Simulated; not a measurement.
# Al2LiPd, a composed functional: a self-consistent calculation at fixed positions

Program: an electronic-structure code (development build), plane waves with its own PAW datasets. The cell is strained, with displaced atoms. It was generated, and needn't be a real material.

## Input

Lengths are in Å, energies in eV and positions fractional. Keys for the starting density, mixing and convergence are left out.

```yaml
crystal:
  lattice:
    - [0.031828, 3.023522, 2.934597]
    - [2.967084, 0.013179, 2.953246]
    - [3.012396, 3.087483, -0.032132]
  atoms:
    - { symbol: Al, position: [0.212014, 0.275328, 0.247007] }
    - { symbol: Al, position: [0.682859, 0.79045, 0.752931] }
    - { symbol: Li, position: [0.004508, 0.960007, 0.008606] }
    - { symbol: Pd, position: [0.479973, 0.511135, 0.556741] }
kpoints:
  mp_grid: { grid: [3, 3, 3], shift: [0, 0, 0] }
magnetization:
  spin_polarized: false
scf:
  occupations: { method: gaussian, width: 0.1108 }
hamiltonian:
  pseudopotentials: { kind: paw }
  xc:
    exchange: pbe
    correlation: pbe
    exx: { coeff: 0.386, omega: 0.239 }
basis:
  ecutwfc: 420
```

## Result

The hybrid ran on the mesh above. Its free energy and density were then corrected to a 5×5×5 mesh, by adding the change that a PBE run showed between the two meshes.

- Free energy: -8260.0007 eV per cell, -2065.0002 eV per atom (its zero depends on the PAW datasets)
- Valence electrons: 27
- k-points at the start of the run: 14
- Spin: not polarised

Electrons near each atom are the smooth valence density's integral over a sphere (radii in Å: Al 1.40, Li 1.40, Pd 1.40). The spheres may overlap, only waves up to 11 Å⁻¹ are summed, and the values aren't ionic charges.

| Atom | Electrons |
|---|---|
| Al 1 | 2.32 |
| Al 2 | 2.36 |
| Li 3 | 3.30 |
| Pd 4 | 17.76 |

Long-wave Fourier components of the smooth valence density, as its integral over the cell times exp(-iG·r), in electrons:

| h k l | d, Å | Re | Im |
|---|---|---|---|
| 0 0 1 | 3.510 | -10.1 | 4.48 |
| 1 1 1 | 3.461 | -10.3 | 4.24 |
| 0 1 0 | 3.441 | -10.8 | 1.40 |
| 1 0 0 | 3.413 | -10.9 | -1.72 |
| 1 0 1 | 3.048 | 12.4 | -3.29 |
| 0 1 1 | 2.973 | 11.5 | -4.24 |
| 1 1 0 | 2.960 | 12.4 | 0.94 |
| 1 1 2 | 2.156 | 7.75 | -4.78 |
| 0 1 -1 | 2.141 | 8.97 | 2.76 |
| 2 1 1 | 2.106 | 9.06 | -1.23 |
| 1 0 -1 | 2.102 | 8.26 | 3.62 |
| 1 -1 0 | 2.102 | 8.95 | 1.02 |
| 1 2 1 | 2.093 | 8.41 | -2.19 |
| 1 0 2 | 1.851 | -3.93 | 3.40 |

This state isn't known to be the ground state.
